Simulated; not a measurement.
# Pt4As8, PBE: a self-consistent calculation at fixed positions

Program: an electronic-structure code (development build), plane waves with its own PAW datasets. The cell matches entry 9012408 of the Crystallography Open Database, at 0.976 times its volume per atom.

## Input

Lengths are in Å, energies in eV and positions fractional. Keys for the starting density, mixing and convergence are left out.

```yaml
crystal:
  lattice:
    - [5.91886, 0.0, 0.0]
    - [0.0, 5.91886, 0.0]
    - [0.0, 0.0, 5.91886]
  atoms:
    - { symbol: Pt, position: [0.0, 0.0, 0.0] }
    - { symbol: Pt, position: [0.5, 0.0, 0.5] }
    - { symbol: Pt, position: [0.5, 0.5, 0.0] }
    - { symbol: Pt, position: [0.0, 0.5, 0.5] }
    - { symbol: As, position: [0.383, 0.383, 0.383] }
    - { symbol: As, position: [0.117, 0.617, 0.883] }
    - { symbol: As, position: [0.883, 0.117, 0.617] }
    - { symbol: As, position: [0.617, 0.883, 0.117] }
    - { symbol: As, position: [0.617, 0.617, 0.617] }
    - { symbol: As, position: [0.883, 0.383, 0.117] }
    - { symbol: As, position: [0.117, 0.883, 0.383] }
    - { symbol: As, position: [0.383, 0.117, 0.883] }
kpoints:
  mp_grid: { grid: [3, 3, 3], shift: [0.0, 0.0, 0.0] }
magnetization:
  spin_polarized: false
scf:
  occupations: { method: fermi_dirac }
  lower_state_search: "off"
hamiltonian:
  pseudopotentials: { kind: paw }
  xc: pbe
basis:
  ecutwfc: 420
```

## Result

- Free energy: -88946.7441 eV per cell, -7412.2287 eV per atom (its zero depends on the PAW datasets)
- Energy extrapolated to zero smearing: -88946.7350 eV per cell
- Valence electrons: 192
- k-points at the start of the run: 4
- Spin: not polarised

Electrons near each atom are the smooth valence density's integral over a sphere (radii in Å: Pt 1.40, As 1.40). The spheres may overlap, only waves up to 11 Å⁻¹ are summed, and the values aren't ionic charges.

| Atom | Electrons |
|---|---|
| Pt 1 | 17.35 |
| Pt 2 | 17.35 |
| Pt 3 | 17.35 |
| Pt 4 | 17.35 |
| As 5 | 14.37 |
| As 6 | 14.37 |
| As 7 | 14.37 |
| As 8 | 14.37 |
| As 9 | 14.37 |
| As 10 | 14.37 |
| As 11 | 14.37 |
| As 12 | 14.37 |

Long-wave Fourier components of the smooth valence density, as its integral over the cell times exp(-iG·r), in electrons:

| h k l | d, Å | Re | Im |
|---|---|---|---|
| 1 1 1 | 3.417 | 12.8 | 0.00 |
| 1 1 -1 | 3.417 | 12.8 | 0.00 |
| 1 -1 1 | 3.417 | 12.8 | 0.00 |
| 1 -1 -1 | 3.417 | 12.8 | 0.00 |
| 0 0 2 | 2.959 | 50.9 | 0.00 |
| 0 2 0 | 2.959 | 50.9 | 0.00 |
| 2 0 0 | 2.959 | 50.9 | 0.00 |
| 0 2 1 | 2.647 | 48.9 | 0.00 |
| 0 2 -1 | 2.647 | -48.9 | 0.00 |
| 1 0 2 | 2.647 | 48.9 | 0.00 |
| 1 0 -2 | 2.647 | -48.9 | 0.00 |
| 2 1 0 | 2.647 | 48.9 | 0.00 |
| 2 -1 0 | 2.647 | -48.9 | 0.00 |
| 1 1 2 | 2.416 | -33.8 | 0.00 |

This state isn't known to be the ground state.
